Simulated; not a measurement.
# Ni2N2, RPBE with spin-orbit coupling: a self-consistent calculation at fixed positions

Program: an electronic-structure code (development build), plane waves with its own PAW datasets. The cell is a known structure type with other elements put in, at an estimated volume. It was generated, and needn't be a real material.

## Input

Lengths are in Å, energies in eV and positions fractional. Keys for the starting density, mixing and convergence are left out.

```yaml
crystal:
  lattice:
    - [1.3897749, 2.40715469, 0.0]
    - [-1.3897749, 2.40715469, 0.0]
    - [0.0, 0.0, 7.22026134]
  atoms:
    - { symbol: Ni, position: [0.0, 0.0, 0.5], spin: 2, spin_axis: [0.0, 0.0, 1.0] }
    - { symbol: Ni, position: [0.3333, 0.3334, 0.0], spin: 2, spin_axis: [0.0, 0.0, 1.0] }
    - { symbol: "N", position: [0.0, 0.0, 0.0] }
    - { symbol: "N", position: [0.3333, 0.3334, 0.5] }
kpoints:
  mp_grid: { grid: [7, 7, 3], shift: [0.0, 0.0, 0.0] }
magnetization:
  noncollinear: true
  spin_orbit: true
scf:
  occupations: { method: gaussian, width: 0.1502 }
hamiltonian:
  pseudopotentials: { kind: paw_fr }
  xc: rpbe
basis:
  ecutwfc: 420
```

## Result

- Free energy: -12455.0699 eV per cell, -3113.7675 eV per atom (its zero depends on the PAW datasets)
- Energy extrapolated to zero smearing: -12455.0445 eV per cell
- Valence electrons: 46
- k-points at the start of the run: 32
- Spin: spinor wavefunctions
- Total spin moment of the cell: about (0.0, 0.0, 0.6) μB

Electrons near each atom are the smooth valence density's integral over a sphere (radii in Å: Ni 1.38, N 1.02). The spheres may overlap, only waves up to 11 Å⁻¹ are summed, and the values aren't ionic charges. The spin moments are the program's own, under a smooth weight round each atom that overlaps its neighbours', so an atom can show some of a neighbour's spin and they needn't add up to the total.

| Atom | Electrons | Spin moment (x, y, z), μB |
|---|---|---|
| Ni 1 | 20.16 | 0.00, 0.00, 0.22 |
| Ni 2 | 20.16 | 0.00, 0.00, 0.22 |
| N 3 | 5.69 | 0.00, 0.00, 0.17 |
| N 4 | 5.69 | 0.00, 0.00, 0.17 |

Long-wave Fourier components of the smooth valence density, as its integral over the cell times exp(-iG·r), in electrons:

| h k l | d, Å | Re | Im |
|---|---|---|---|
| 0 0 2 | 3.610 | 36.7 | 0.00 |
| 0 1 0 | 2.407 | 7.36 | -12.8 |
| 1 0 0 | 2.407 | 7.37 | -12.8 |
| 1 1 0 | 2.407 | 7.37 | 12.8 |
| 0 1 1 | 2.284 | -13.5 | -7.77 |
| 0 1 -1 | 2.284 | -13.5 | -7.77 |
| 1 0 1 | 2.284 | -13.5 | -7.78 |
| 1 0 -1 | 2.284 | -13.5 | -7.78 |
| 1 1 1 | 2.284 | -13.5 | 7.78 |
| 1 1 -1 | 2.284 | -13.5 | 7.78 |
| 0 1 2 | 2.003 | 6.27 | -10.9 |
| 0 1 -2 | 2.003 | 6.27 | -10.9 |
| 1 0 2 | 2.003 | 6.28 | -10.9 |
| 1 0 -2 | 2.003 | 6.28 | -10.9 |

This state isn't known to be the ground state.
